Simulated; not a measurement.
# MnO2H2, a composed functional: a self-consistent calculation at fixed positions

Program: an electronic-structure code (development build), plane waves with its own PAW datasets. The cell matches entry 1548809 of the Crystallography Open Database, at 1.016 times its volume per atom.

## Input

Lengths are in Å, energies in eV and positions fractional. Keys for the starting density, mixing and convergence are left out.

```yaml
crystal:
  lattice:
    - [3.26711474, 0.0, 0.0]
    - [-1.63355737, 2.82940178, 0.0]
    - [0.0, 0.0, 4.503592]
  atoms:
    - { symbol: Mn, position: [0.0, 0.0, 0.0], spin: 4.5 }
    - { symbol: O, position: [0.3333, 0.6667, 0.226] }
    - { symbol: O, position: [0.6667, 0.3333, 0.774] }
    - { symbol: H, position: [0.3333, 0.6667, 0.446] }
    - { symbol: H, position: [0.6667, 0.3333, 0.554] }
kpoints:
  mp_grid: { grid: [6, 6, 4], shift: [0, 0, 0] }
magnetization:
  spin_polarized: true
scf:
  occupations: { method: fermi_dirac }
hamiltonian:
  pseudopotentials: { kind: paw }
  xc: { exchange: pbesol, correlation: pbesol, exx: { coeff: 0.07 } }
basis:
  ecutwfc: 420
```

## Result

- Free energy: -5025.7296 eV per cell, -1005.1459 eV per atom (its zero depends on the PAW datasets)
- Energy extrapolated to zero smearing: -5025.7295 eV per cell
- Valence electrons: 29
- k-points at the start of the run: 47
- Spin: collinear
- Total spin moment of the cell: about 5.0 μB

Electrons near each atom are the smooth valence density's integral over a sphere (radii in Å: Mn 1.40, O 0.95, H 0.66). The spheres may overlap, only waves up to 11 Å⁻¹ are summed, and the values aren't ionic charges. The spin moments are the program's own, from other spheres that don't overlap.

| Atom | Electrons | Spin moment, μB |
|---|---|---|
| Mn 1 | 14.31 | 4.15 |
| O 2 | 5.85 | 0.05 |
| O 3 | 5.85 | 0.05 |
| H 4 | 0.99 | 0.01 |
| H 5 | 0.99 | 0.01 |

Long-wave Fourier components of the smooth valence density, as its integral over the cell times exp(-iG·r), in electrons:

| h k l | d, Å | Re | Im |
|---|---|---|---|
| 0 0 1 | 4.504 | 12.7 | 0.00 |
| 1 -1 0 | 2.829 | 5.18 | 0.00 |
| 0 1 0 | 2.829 | 5.19 | 0.00 |
| 1 0 0 | 2.829 | 5.19 | 0.00 |
| 1 -1 1 | 2.396 | 15.4 | 0.00 |
| 1 -1 -1 | 2.396 | 2.05 | 0.00 |
| 0 1 1 | 2.396 | 15.4 | 0.00 |
| 0 1 -1 | 2.396 | 2.05 | 0.00 |
| 1 0 1 | 2.396 | 2.05 | 0.00 |
| 1 0 -1 | 2.396 | 15.4 | 0.00 |
| 0 0 2 | 2.252 | 2.21 | 0.00 |
| 1 -1 2 | 1.762 | 9.78 | 0.00 |
| 1 -1 -2 | 1.762 | 7.90 | 0.00 |
| 0 1 2 | 1.762 | 9.78 | 0.00 |

This state isn't known to be the ground state.
